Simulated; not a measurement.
# Mn2Au4Sb, r2SCAN: a self-consistent calculation at fixed positions

Program: an electronic-structure code (development build), plane waves with its own PAW datasets. The system is an isolated atom, molecule or cluster in a periodic box.

## Input

Lengths are in Å, energies in eV and positions fractional. Keys for the starting density, mixing and convergence are left out.

```yaml
crystal:
  lattice:
    - [14.816785, 0.0, 0.0]
    - [0.0, 14.816785, 0.0]
    - [0.0, 0.0, 14.816785]
  atoms:
    - { symbol: Mn, position: [0.5, 0.5, 0.5] }
    - { symbol: Au, position: [0.60394654, 0.39605346, 0.60394654] }
    - { symbol: Sb, position: [0.70789308, 0.5, 0.5] }
    - { symbol: Au, position: [0.60394654, 0.60394654, 0.39605346] }
    - { symbol: Au, position: [0.39605346, 0.60394654, 0.60394654] }
    - { symbol: Au, position: [0.39605346, 0.39605346, 0.39605346] }
    - { symbol: Mn, position: [0.70789308, 0.5, 0.70789308] }
kpoints:
  mp_grid: { grid: [1, 1, 1], shift: [0.0, 0.0, 0.0] }
magnetization:
  spin_polarized: false
scf:
  occupations: { method: fermi_dirac }
  lower_state_search: "off"
hamiltonian:
  pseudopotentials: { kind: paw }
  xc: r2scan
basis:
  ecutwfc: 500
```

## Result

- Free energy: -66942.7794 eV per cell, -9563.2542 eV per atom (its zero depends on the PAW datasets)
- Energy extrapolated to zero smearing: -66942.6601 eV per cell
- Valence electrons: 121
- k-points at the start of the run: 1
- Spin: not polarised

Electrons near each atom are the smooth valence density's integral over a sphere (radii in Å: Mn 1.40, Au 1.40, Sb 1.40). The spheres may overlap, only waves up to 11 Å⁻¹ are summed, and the values aren't ionic charges.

| Atom | Electrons |
|---|---|
| Mn 1 | 13.94 |
| Au 2 | 17.78 |
| Sb 3 | 12.95 |
| Au 4 | 17.74 |
| Au 5 | 17.69 |
| Au 6 | 17.69 |
| Mn 7 | 13.79 |

Long-wave Fourier components of the smooth valence density, as its integral over the cell times exp(-iG·r), in electrons:

| h k l | d, Å | Re | Im |
|---|---|---|---|
| 0 0 1 | 14.817 | -92.4 | 14.1 |
| 0 1 0 | 14.817 | -103 | -0.04 |
| 1 0 0 | 14.817 | -81.6 | 27.9 |
| 0 1 1 | 10.477 | 78.3 | -13.8 |
| 0 1 -1 | 10.477 | 78.6 | 13.8 |
| 1 0 1 | 10.477 | 51.9 | -20.9 |
| 1 0 -1 | 10.477 | 78.5 | -13.6 |
| 1 1 0 | 10.477 | 68.0 | -27.3 |
| 1 -1 0 | 10.477 | 67.9 | -27.3 |
| 1 1 1 | 8.555 | -41.3 | 36.3 |
| 1 1 -1 | 8.555 | -67.8 | -2.60 |
| 1 -1 1 | 8.555 | -41.6 | 4.50 |
| 1 -1 -1 | 8.555 | -67.5 | 29.2 |
| 0 0 2 | 7.408 | 33.9 | -7.20 |

This state isn't known to be the ground state.
